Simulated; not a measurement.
# Br6Y2, r2SCAN: a self-consistent calculation at fixed positions

Program: an electronic-structure code (development build), plane waves with its own PAW datasets. The cell is a known structure type with other elements put in, at an estimated volume. It was generated, and needn't be a real material.

## Input

Lengths are in Å, energies in eV and positions fractional. Keys for the starting density, mixing and convergence are left out.

```yaml
crystal:
  lattice:
    - [3.666894, 6.326982, 0.0]
    - [3.666894, -6.326982, 0.0]
    - [2.445892, 0.0, -6.371769]
  atoms:
    - { symbol: Br, position: [0.211, 0.211, 0.753] }
    - { symbol: Br, position: [0.789, 0.789, 0.247] }
    - { symbol: "Y", position: [0.166, 0.834, 0.0] }
    - { symbol: "Y", position: [0.834, 0.166, 0.0] }
    - { symbol: Br, position: [0.408, 0.05, 0.24] }
    - { symbol: Br, position: [0.95, 0.592, 0.76] }
    - { symbol: Br, position: [0.592, 0.95, 0.76] }
    - { symbol: Br, position: [0.05, 0.408, 0.24] }
kpoints:
  mp_grid: { grid: [3, 3, 3], shift: [0.5, 0.5, 0.5] }
magnetization:
  spin_polarized: false
scf:
  occupations: { method: fermi_dirac }
  lower_state_search: "off"
hamiltonian:
  pseudopotentials: { kind: paw }
  xc: r2scan
basis:
  ecutwfc: 500
```

## Result

- Free energy: -24493.8028 eV per cell, -3061.7254 eV per atom (its zero depends on the PAW datasets)
- Energy extrapolated to zero smearing: -24493.8028 eV per cell
- Valence electrons: 64
- k-points at the start of the run: 10
- Spin: not polarised

Electrons near each atom are the smooth valence density's integral over a sphere (radii in Å: Br 1.40, Y 1.40). The spheres may overlap, only waves up to 11 Å⁻¹ are summed, and the values aren't ionic charges.

| Atom | Electrons |
|---|---|
| Br 1 | 6.15 |
| Br 2 | 6.15 |
| Y 3 | 8.75 |
| Y 4 | 8.75 |
| Br 5 | 6.15 |
| Br 6 | 6.15 |
| Br 7 | 6.15 |
| Br 8 | 6.15 |

Long-wave Fourier components of the smooth valence density, as the integral over the cell of the density times exp(-iG·r), in electrons:

| h k l | d, Å | Re | Im |
|---|---|---|---|
| 0 0 1 | 6.372 | 19.2 | 0.00 |
| 1 -1 0 | 6.327 | -11.5 | 0.00 |
| 0 1 0 | 6.022 | 12.6 | 0.00 |
| 1 0 0 | 6.022 | 12.6 | 0.00 |
| 0 1 1 | 5.287 | 9.41 | 0.00 |
| 1 0 1 | 5.287 | 9.41 | 0.00 |
| 1 -1 1 | 4.490 | -7.74 | 0.00 |
| 1 -1 -1 | 4.490 | -7.74 | 0.00 |
| 0 1 -1 | 3.817 | 5.73 | 0.00 |
| 1 0 -1 | 3.817 | 5.73 | 0.00 |
| 1 1 1 | 3.601 | 10.8 | 0.00 |
| 1 -2 0 | 3.591 | -12.4 | 0.00 |
| 2 -1 0 | 3.591 | -12.4 | 0.00 |
| 1 1 0 | 3.423 | -8.19 | 0.00 |

This state isn't known to be the ground state.
